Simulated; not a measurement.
# Ru4Th2, LDA with spin-orbit coupling: a self-consistent calculation at fixed positions

Program: an electronic-structure code (development build), plane waves with its own PAW datasets. The cell is a known structure type with other elements put in, at an estimated volume. It was generated, and needn't be a real material.

## Input

Lengths are in Å, energies in eV and positions fractional. Keys for the starting density, mixing and convergence are left out.

```yaml
crystal:
  lattice:
    - [0.0, 3.820786, 3.820786]
    - [3.820786, 0.0, 3.820786]
    - [3.820786, 3.820786, 0.0]
  atoms:
    - { symbol: Ru, position: [0.625, 0.625, 0.625] }
    - { symbol: Ru, position: [0.125, 0.625, 0.625] }
    - { symbol: Ru, position: [0.625, 0.625, 0.125] }
    - { symbol: Ru, position: [0.625, 0.125, 0.625] }
    - { symbol: Th, position: [0.0, 0.0, 0.0] }
    - { symbol: Th, position: [0.25, 0.25, 0.25] }
kpoints:
  mp_grid: { grid: [4, 4, 4], shift: [0.0, 0.0, 0.0] }
magnetization:
  noncollinear: true
  spin_orbit: true
scf:
  occupations: { method: fermi_dirac, width: 0.0332 }
hamiltonian:
  pseudopotentials: { kind: paw_fr }
  xc: lda
basis:
  ecutwfc: 420
```

## Result

- Free energy: -48925.3972 eV per cell, -8154.2329 eV per atom (its zero depends on the PAW datasets)
- Energy extrapolated to zero smearing: -48925.3853 eV per cell
- Valence electrons: 88
- k-points at the start of the run: 8
- Spin: spinor wavefunctions, with every site's spin moment under 0.01 μB

Electrons near each atom are the smooth valence density's integral over a sphere (radii in Å: Ru 1.40, Th 1.40). The spheres may overlap, only waves up to 11 Å⁻¹ are summed, and the values aren't ionic charges.

| Atom | Electrons |
|---|---|
| Ru 1 | 15.28 |
| Ru 2 | 15.28 |
| Ru 3 | 15.28 |
| Ru 4 | 15.28 |
| Th 5 | 8.70 |
| Th 6 | 8.70 |

Long-wave Fourier components of the smooth valence density, as its integral over the cell times exp(-iG·r), in electrons:

| h k l | d, Å | Re | Im |
|---|---|---|---|
| 0 0 1 | 4.412 | -10.8 | 10.8 |
| 0 1 0 | 4.412 | -10.8 | 10.8 |
| 1 0 0 | 4.412 | -10.8 | 10.8 |
| 1 1 1 | 4.412 | -10.8 | -10.8 |
| 0 1 -1 | 2.702 | 5.92 | 0.00 |
| 1 0 -1 | 2.702 | 5.92 | 0.00 |
| 1 1 2 | 2.702 | 5.92 | 0.00 |
| 1 2 1 | 2.702 | 5.92 | 0.00 |
| 1 -1 0 | 2.702 | 5.92 | 0.00 |
| 2 1 1 | 2.702 | 5.92 | 0.00 |
| 0 1 2 | 2.304 | 12.0 | 12.0 |
| 0 2 1 | 2.304 | 12.0 | 12.0 |
| 1 0 2 | 2.304 | 12.0 | 12.0 |
| 1 1 -1 | 2.304 | 12.0 | -12.0 |

This state isn't known to be the ground state.
